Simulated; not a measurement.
# O8Cr3Rh, a composed functional: a self-consistent calculation at fixed positions

Program: an electronic-structure code (development build), plane waves with its own PAW datasets. The cell is disordered. It was generated, and needn't be a real material.

## Input

Lengths are in Å, energies in eV and positions fractional. Keys for the starting density, mixing and convergence are left out.

```yaml
crystal:
  lattice:
    - [5.397182, -0.289492, 0.322435]
    - [-0.515442, 5.346602, 0.117577]
    - [0.485098, 0.065676, 5.15324]
  atoms:
    - { symbol: O, position: [0.610549, 0.76718, 0.376205] }
    - { symbol: O, position: [0.256099, 0.619815, 0.571542] }
    - { symbol: O, position: [0.486389, 0.864664, 0.712981] }
    - { symbol: O, position: [0.05535, 0.246899, 0.484643] }
    - { symbol: O, position: [0.105566, 0.326541, 0.826698] }
    - { symbol: O, position: [0.175569, 0.982419, 0.815615] }
    - { symbol: Cr, position: [0.833981, 0.635554, 0.787907] }
    - { symbol: Cr, position: [0.062964, 0.856427, 0.273305] }
    - { symbol: Cr, position: [0.366755, 0.466343, 0.144122] }
    - { symbol: Rh, position: [0.702054, 0.094954, 0.02977] }
    - { symbol: O, position: [0.395959, 0.120613, 0.435197] }
    - { symbol: O, position: [0.699732, 0.197723, 0.572622] }
kpoints:
  mp_grid: { grid: [4, 4, 4], shift: [0.0, 0.0, 0.0] }
magnetization:
  spin_polarized: false
scf:
  occupations: { method: tetrahedron }
  lower_state_search: "off"
hamiltonian:
  pseudopotentials: { kind: paw }
  xc: { exchange: rpbe, correlation: pbe }
basis:
  ecutwfc: 420
```

## Result

- Free energy: -21076.9219 eV per cell, -1756.4102 eV per atom (its zero depends on the PAW datasets)
- Valence electrons: 107
- k-points at the start of the run: 36
- Spin: not polarised

Electrons near each atom are the smooth valence density's integral over a sphere (radii in Å: O 0.95, Cr 1.40, Rh 1.40). The spheres may overlap, only waves up to 11 Å⁻¹ are summed, and the values aren't ionic charges.

| Atom | Electrons |
|---|---|
| O 1 | 5.35 |
| O 2 | 5.33 |
| O 3 | 5.29 |
| O 4 | 5.31 |
| O 5 | 5.33 |
| O 6 | 5.31 |
| Cr 7 | 12.69 |
| Cr 8 | 12.72 |
| Cr 9 | 12.70 |
| Rh 10 | 15.74 |
| O 11 | 5.33 |
| O 12 | 5.29 |

Long-wave Fourier components of the smooth valence density, as its integral over the cell times exp(-iG·r), in electrons:

| h k l | d, Å | Re | Im |
|---|---|---|---|
| 0 1 0 | 5.308 | 8.57 | 2.46 |
| 1 0 0 | 5.288 | 0.83 | 0.07 |
| 0 0 1 | 5.110 | 2.02 | 0.94 |
| 1 -1 0 | 4.071 | -0.29 | 5.01 |
| 1 0 1 | 4.003 | -10.2 | 14.9 |
| 0 1 1 | 3.775 | -1.12 | -8.59 |
| 0 1 -1 | 3.594 | -0.08 | -0.47 |
| 1 1 0 | 3.489 | 0.52 | 12.4 |
| 1 0 -1 | 3.416 | 7.25 | 3.23 |
| 1 -1 1 | 3.323 | 4.50 | -6.71 |
| 1 1 1 | 3.083 | 22.0 | -4.90 |
| 1 -1 -1 | 3.062 | 0.07 | 12.8 |
| 1 1 -1 | 2.714 | -12.9 | 28.7 |
| 0 2 0 | 2.654 | -1.13 | -7.04 |

This state isn't known to be the ground state.
